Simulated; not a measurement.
# O2Eu2Cl2, r2SCAN: a self-consistent calculation at fixed positions

Program: an electronic-structure code (development build), plane waves with its own PAW datasets. The cell is strained, with displaced atoms. It was generated, and needn't be a real material.

## Input

Lengths are in Å, energies in eV and positions fractional. Keys for the starting density, mixing and convergence are left out.

```yaml
crystal:
  lattice:
    - [4.036111, -0.047736, -0.007601]
    - [-0.047736, 4.056163, 0.008747]
    - [-0.012835, 0.014771, 6.595965]
  atoms:
    - { symbol: O, position: [0.967717, 0.983066, 0.97682] }
    - { symbol: O, position: [0.551178, 0.503516, 0.024264] }
    - { symbol: Eu, position: [0.008678, 0.527822, 0.184953] }
    - { symbol: Eu, position: [0.516506, 0.974766, 0.838774] }
    - { symbol: Cl, position: [0.0297, 0.510363, 0.646335] }
    - { symbol: Cl, position: [0.490322, 0.002193, 0.34385] }
kpoints:
  mp_grid: { grid: [5, 5, 3], shift: [0.5, 0.5, 0.0] }
magnetization:
  spin_polarized: false
scf:
  occupations: { method: fermi_dirac }
  lower_state_search: standard
hamiltonian:
  pseudopotentials: { kind: paw }
  xc: r2scan
basis:
  ecutwfc: 500
```

## Result

- Free energy: -20863.3439 eV per cell, -3477.2240 eV per atom (its zero depends on the PAW datasets)
- Energy extrapolated to zero smearing: -20863.3369 eV per cell
- Valence electrons: 60
- k-points at the start of the run: 38
- Spin: not polarised

Electrons near each atom are the smooth valence density's integral over a sphere (radii in Å: O 0.95, Eu 1.40, Cl 1.28). The spheres may overlap, only waves up to 11 Å⁻¹ are summed, and the values aren't ionic charges.

| Atom | Electrons |
|---|---|
| O 1 | 5.78 |
| O 2 | 5.76 |
| Eu 3 | 14.72 |
| Eu 4 | 14.83 |
| Cl 5 | 6.27 |
| Cl 6 | 6.28 |

Long-wave Fourier components of the smooth valence density, as the integral over the cell of the density times exp(-iG·r), in electrons:

| h k l | d, Å | Re | Im |
|---|---|---|---|
| 0 0 1 | 6.596 | 17.8 | -1.25 |
| 0 1 0 | 4.055 | 0.00 | 4.89 |
| 1 0 0 | 4.035 | 0.13 | 2.09 |
| 0 1 1 | 3.461 | 1.55 | 15.4 |
| 1 0 -1 | 3.448 | -0.45 | 14.1 |
| 0 1 -1 | 3.448 | 1.65 | -11.1 |
| 1 0 1 | 3.436 | -2.38 | -7.01 |
| 0 0 2 | 3.298 | -4.88 | 1.52 |
| 1 -1 0 | 2.895 | -16.1 | 0.55 |
| 1 1 0 | 2.827 | -15.9 | 2.06 |
| 1 -1 -1 | 2.656 | 7.25 | -1.06 |
| 1 -1 1 | 2.645 | 0.30 | 0.74 |
| 1 1 1 | 2.599 | 4.41 | 0.57 |
| 1 1 -1 | 2.598 | 2.22 | -0.51 |

This state isn't known to be the ground state. Spin polarisation was switched off, and a magnetic state may lie much lower.
